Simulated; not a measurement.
# BGeIn4Li, PBE: a self-consistent calculation at fixed positions

Program: an electronic-structure code (development build), plane waves with its own PAW datasets. The cell is a known structure type with other elements put in, at an estimated volume. It was generated, and needn't be a real material.

## Input

Lengths are in Å, energies in eV and positions fractional. Keys for the starting density, mixing and convergence are left out.

```yaml
crystal:
  lattice:
    - [-4.117309, 4.113432, 0.0]
    - [0.0, 4.113432, 4.449486]
    - [4.117309, 4.113432, 0.0]
  atoms:
    - { symbol: B, position: [0.254, 0.492, 0.254] }
    - { symbol: Ge, position: [0.75, 0.5, 0.75] }
    - { symbol: In, position: [0.615, 0.284, 0.101] }
    - { symbol: In, position: [0.101, 0.284, 0.615] }
    - { symbol: In, position: [0.857, 0.78, 0.857] }
    - { symbol: In, position: [0.363, 0.78, 0.363] }
    - { symbol: Li, position: [0.008, 0.984, 0.008] }
kpoints:
  mp_grid: { grid: [4, 4, 4], shift: [0.0, 0.0, 0.0] }
magnetization:
  spin_polarized: false
scf:
  occupations: { method: fermi_dirac }
  lower_state_search: "off"
hamiltonian:
  pseudopotentials: { kind: paw }
  xc: pbe
basis:
  ecutwfc: 420
```

## Result

- Free energy: -27040.4189 eV per cell, -3862.9170 eV per atom (its zero depends on the PAW datasets)
- Energy extrapolated to zero smearing: -27040.3799 eV per cell
- Valence electrons: 72
- k-points at the start of the run: 18
- Spin: not polarised

Electrons near each atom are the smooth valence density's integral over a sphere (radii in Å: B 1.15, Ge 1.40, In 1.40, Li 1.40). The spheres may overlap, only waves up to 11 Å⁻¹ are summed, and the values aren't ionic charges.

| Atom | Electrons |
|---|---|
| B 1 | 2.58 |
| Ge 2 | 13.87 |
| In 3 | 11.69 |
| In 4 | 11.69 |
| In 5 | 11.57 |
| In 6 | 11.57 |
| Li 7 | 3.86 |

Long-wave Fourier components of the smooth valence density, as its integral over the cell times exp(-iG·r), in electrons:

| h k l | d, Å | Re | Im |
|---|---|---|---|
| 0 0 1 | 4.871 | 2.63 | 10.5 |
| 0 1 1 | 4.871 | 2.63 | -10.5 |
| 1 0 0 | 4.871 | 2.63 | 10.5 |
| 1 1 0 | 4.871 | 2.63 | -10.5 |
| 0 1 0 | 4.449 | -11.8 | 0.21 |
| 1 0 -1 | 4.117 | 15.8 | 0.00 |
| 1 1 1 | 4.113 | 15.7 | 0.00 |
| 1 1 -1 | 3.022 | -3.28 | 29.7 |
| 1 -1 -1 | 3.022 | -3.28 | -29.7 |
| 1 0 1 | 3.021 | -15.4 | 29.5 |
| 1 2 1 | 3.021 | -15.4 | -29.5 |
| 0 1 2 | 2.910 | -16.5 | 0.00 |
| 2 1 0 | 2.910 | -16.5 | 0.00 |
| 0 1 -1 | 2.643 | 1.40 | 7.73 |

This state isn't known to be the ground state.
